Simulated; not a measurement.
# Mo4As8, PBE: a self-consistent calculation at fixed positions

Program: an electronic-structure code (development build), plane waves with its own PAW datasets. The cell is strained, with displaced atoms. It was generated, and needn't be a real material.

## Input

Lengths are in Å, energies in eV and positions fractional. Keys for the starting density, mixing and convergence are left out.

```yaml
crystal:
  lattice:
    - [-0.028302, 6.492914, -0.151345]
    - [4.488567, -1.642669, 0.047406]
    - [-0.763235, 1.780712, -6.546625]
  atoms:
    - { symbol: Mo, position: [0.426083, 0.407065, 0.680968] }
    - { symbol: Mo, position: [0.93765, 0.388002, 0.740876] }
    - { symbol: Mo, position: [0.035437, 0.608355, 0.317142] }
    - { symbol: Mo, position: [0.588274, 0.607743, 0.282175] }
    - { symbol: As, position: [0.076443, 0.236085, 0.947779] }
    - { symbol: As, position: [0.596479, 0.250545, 0.968236] }
    - { symbol: As, position: [0.440892, 0.741461, 0.005096] }
    - { symbol: As, position: [0.92263, 0.718389, 0.028144] }
    - { symbol: As, position: [0.318168, 0.781527, 0.555716] }
    - { symbol: As, position: [0.781801, 0.783409, 0.599368] }
    - { symbol: As, position: [0.211498, 0.256169, 0.415183] }
    - { symbol: As, position: [0.676999, 0.176713, 0.383034] }
kpoints:
  mp_grid: { grid: [3, 4, 3], shift: [0.0, 0.5, 0.0] }
magnetization:
  spin_polarized: false
scf:
  occupations: { method: fermi_dirac }
  lower_state_search: "off"
hamiltonian:
  pseudopotentials: { kind: paw }
  xc: pbe
basis:
  ecutwfc: 420
```

## Result

- Free energy: -58670.6836 eV per cell, -4889.2236 eV per atom (its zero depends on the PAW datasets)
- Energy extrapolated to zero smearing: -58670.6054 eV per cell
- Valence electrons: 176
- k-points at the start of the run: 18
- Spin: not polarised

Electrons near each atom are the smooth valence density's integral over a sphere (radii in Å: Mo 1.40, As 1.40). The spheres may overlap, only waves up to 11 Å⁻¹ are summed, and the values aren't ionic charges.

| Atom | Electrons |
|---|---|
| Mo 1 | 13.22 |
| Mo 2 | 13.41 |
| Mo 3 | 12.96 |
| Mo 4 | 13.34 |
| As 5 | 14.61 |
| As 6 | 14.66 |
| As 7 | 14.37 |
| As 8 | 14.86 |
| As 9 | 14.61 |
| As 10 | 14.53 |
| As 11 | 14.58 |
| As 12 | 14.43 |

Long-wave Fourier components of the smooth valence density, as its integral over the cell times exp(-iG·r), in electrons:

| h k l | d, Å | Re | Im |
|---|---|---|---|
| 0 0 1 | 6.502 | -5.68 | 1.01 |
| 1 0 0 | 5.923 | -3.44 | 5.63 |
| 1 0 1 | 4.992 | 8.39 | 9.85 |
| 0 1 0 | 4.450 | -25.3 | 1.15 |
| 1 -1 0 | 4.243 | 0.59 | 4.97 |
| 1 -1 1 | 4.114 | -9.89 | -0.36 |
| 1 0 -1 | 3.947 | 1.96 | 4.42 |
| 0 1 -1 | 3.891 | -8.73 | -2.12 |
| 0 1 1 | 3.487 | 5.35 | -3.39 |
| 0 0 2 | 3.251 | 28.9 | 11.4 |
| 1 0 2 | 3.177 | -2.85 | -2.81 |
| 1 -1 -1 | 3.173 | 3.65 | -6.26 |
| 1 1 0 | 3.125 | -7.24 | 0.12 |
| 2 -1 1 | 3.027 | 5.64 | -6.35 |

This state isn't known to be the ground state.
